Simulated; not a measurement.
# Eu4N4Cl4C2, PBE: a self-consistent calculation at fixed positions

Program: an electronic-structure code (development build), plane waves with its own PAW datasets. The cell is disordered. It was generated, and needn't be a real material.

## Input

Lengths are in Å, energies in eV and positions fractional. Keys for the starting density, mixing and convergence are left out.

```yaml
crystal:
  lattice:
    - [6.101027, -0.254561, 0.331956]
    - [0.966353, 6.97017, 0.600716]
    - [1.338215, -0.183972, 7.466577]
  atoms:
    - { symbol: Eu, position: [0.132375, 0.677594, 0.99674] }
    - { symbol: Eu, position: [0.863032, 0.089962, 0.748943] }
    - { symbol: Eu, position: [0.723242, 0.756983, 0.434249] }
    - { symbol: Eu, position: [0.235072, 0.063357, 0.295821] }
    - { symbol: "N", position: [0.667006, 0.714457, 0.816348] }
    - { symbol: "N", position: [0.475687, 0.932136, 0.957759] }
    - { symbol: "N", position: [0.717726, 0.043049, 0.139138] }
    - { symbol: "N", position: [0.37117, 0.607884, 0.293778] }
    - { symbol: Cl, position: [0.96662, 0.51067, 0.69589] }
    - { symbol: Cl, position: [0.380088, 0.016664, 0.691218] }
    - { symbol: Cl, position: [0.364592, 0.39076, 0.683639] }
    - { symbol: Cl, position: [0.503783, 0.345112, 0.003909] }
    - { symbol: C, position: [0.633561, 0.703775, 0.087598] }
    - { symbol: C, position: [0.562696, 0.343501, 0.293215] }
kpoints:
  mp_grid: { grid: [3, 3, 3], shift: [0.5, 0.5, 0.0] }
magnetization:
  spin_polarized: false
scf:
  occupations: { method: fermi_dirac }
  lower_state_search: "off"
hamiltonian:
  pseudopotentials: { kind: paw }
  xc: pbe
basis:
  ecutwfc: 420
```

## Result

- Free energy: -41383.6665 eV per cell, -2955.9762 eV per atom (its zero depends on the PAW datasets)
- Energy extrapolated to zero smearing: -41381.9075 eV per cell
- Valence electrons: 124
- k-points at the start of the run: 14
- Spin: not polarised

Electrons near each atom are the smooth valence density's integral over a sphere (radii in Å: Eu 1.40, N 1.02, Cl 1.28, C 1.06). The spheres may overlap, only waves up to 11 Å⁻¹ are summed, and the values aren't ionic charges.

| Atom | Electrons |
|---|---|
| Eu 1 | 14.59 |
| Eu 2 | 14.62 |
| Eu 3 | 14.60 |
| Eu 4 | 14.61 |
| N 5 | 4.36 |
| N 6 | 4.39 |
| N 7 | 4.29 |
| N 8 | 4.34 |
| Cl 9 | 6.21 |
| Cl 10 | 6.21 |
| Cl 11 | 6.21 |
| Cl 12 | 6.15 |
| C 13 | 3.11 |
| C 14 | 3.02 |

Long-wave Fourier components of the smooth valence density, as its integral over the cell times exp(-iG·r), in electrons:

| h k l | d, Å | Re | Im |
|---|---|---|---|
| 0 0 1 | 7.369 | 6.60 | 4.16 |
| 0 1 0 | 7.013 | 13.0 | 13.8 |
| 1 0 0 | 5.930 | -7.26 | 1.43 |
| 0 1 1 | 5.248 | 2.48 | 1.03 |
| 1 0 1 | 5.227 | -11.3 | 2.24 |
| 0 1 -1 | 4.928 | -11.4 | 6.06 |
| 1 1 0 | 4.726 | -6.87 | 6.51 |
| 1 1 1 | 4.450 | 5.71 | 18.9 |
| 1 -1 0 | 4.353 | 9.25 | 0.39 |
| 1 0 -1 | 4.185 | 11.1 | -18.3 |
| 1 -1 1 | 3.972 | -35.2 | -10.5 |
| 0 0 2 | 3.684 | -11.5 | 7.30 |
| 1 1 -1 | 3.631 | 21.8 | 12.1 |
| 1 -1 -1 | 3.558 | -7.50 | 8.10 |

This state isn't known to be the ground state.
